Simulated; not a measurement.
# F6KPrCs2, r2SCAN: a self-consistent calculation at fixed positions

Program: an electronic-structure code (development build), plane waves with its own PAW datasets. The cell is a known structure type with other elements put in, at an estimated volume. It was generated, and needn't be a real material.

## Input

Lengths are in Å, energies in eV and positions fractional. Keys for the starting density, mixing and convergence are left out.

```yaml
crystal:
  lattice:
    - [0.0, 4.70744848, 4.70744848]
    - [4.70744848, 0.0, 4.70744848]
    - [4.70744848, 4.70744848, 0.0]
  atoms:
    - { symbol: F, position: [0.785, 0.215, 0.215] }
    - { symbol: F, position: [0.215, 0.785, 0.215] }
    - { symbol: F, position: [0.215, 0.785, 0.785] }
    - { symbol: F, position: [0.785, 0.215, 0.785] }
    - { symbol: F, position: [0.215, 0.215, 0.785] }
    - { symbol: F, position: [0.785, 0.785, 0.215] }
    - { symbol: K, position: [0.5, 0.5, 0.5] }
    - { symbol: Pr, position: [0.0, 0.0, 0.0] }
    - { symbol: Cs, position: [0.25, 0.25, 0.25] }
    - { symbol: Cs, position: [0.75, 0.75, 0.75] }
kpoints:
  mp_grid: { grid: [4, 4, 4], shift: [0.0, 0.0, 0.0] }
magnetization:
  spin_polarized: true
scf:
  occupations: { method: fermi_dirac }
hamiltonian:
  pseudopotentials: { kind: paw }
  xc: r2scan
basis:
  ecutwfc: 500
```

## Result

- Free energy: -24735.9304 eV per cell, -2473.5930 eV per atom (its zero depends on the PAW datasets)
- Energy extrapolated to zero smearing: -24735.9165 eV per cell
- Valence electrons: 82
- k-points at the start of the run: 36 (the crystal's symmetry wasn't imposed)
- Spin: collinear
- Total spin moment of the cell: about 2.0 μB

Electrons near each atom are the smooth valence density's integral over a sphere (radii in Å: F 0.96, K 1.40, Pr 1.40, Cs 1.40). The spheres may overlap, only waves up to 11 Å⁻¹ are summed, and the values aren't ionic charges. The spin moments are the program's own, from other spheres that don't overlap.

| Atom | Electrons | Spin moment, μB |
|---|---|---|
| F 1 | 6.80 | 0.00 |
| F 2 | 6.80 | 0.00 |
| F 3 | 6.80 | 0.00 |
| F 4 | 6.80 | 0.00 |
| F 5 | 6.80 | 0.00 |
| F 6 | 6.80 | 0.00 |
| K 7 | 7.85 | 0.00 |
| Pr 8 | 11.48 | 1.75 |
| Cs 9 | 6.67 | 0.00 |
| Cs 10 | 6.67 | 0.00 |

Long-wave Fourier components of the smooth valence density, as its integral over the cell times exp(-iG·r), in electrons:

| h k l | d, Å | Re | Im |
|---|---|---|---|
| 0 1 0 | 5.436 | 11.2 | 0.00 |
| 1 0 0 | 5.436 | 11.2 | 0.00 |
| 1 1 1 | 5.436 | 11.2 | 0.00 |
| 0 0 1 | 5.436 | 11.2 | 0.00 |
| 0 1 1 | 4.707 | 19.0 | 0.00 |
| 1 0 1 | 4.707 | 19.0 | 0.00 |
| 1 1 0 | 4.707 | 19.0 | 0.00 |
| 1 -1 0 | 3.329 | 9.83 | 0.00 |
| 1 2 1 | 3.329 | 9.83 | 0.00 |
| 2 1 1 | 3.329 | 9.82 | 0.00 |
| 0 1 -1 | 3.329 | 9.83 | 0.00 |
| 1 0 -1 | 3.329 | 9.82 | 0.00 |
| 1 1 2 | 3.329 | 9.82 | 0.00 |
| 0 1 2 | 2.839 | -1.39 | 0.00 |

This state isn't known to be the ground state. An open f shell has many self-consistent states, and a run often ends in a higher one.
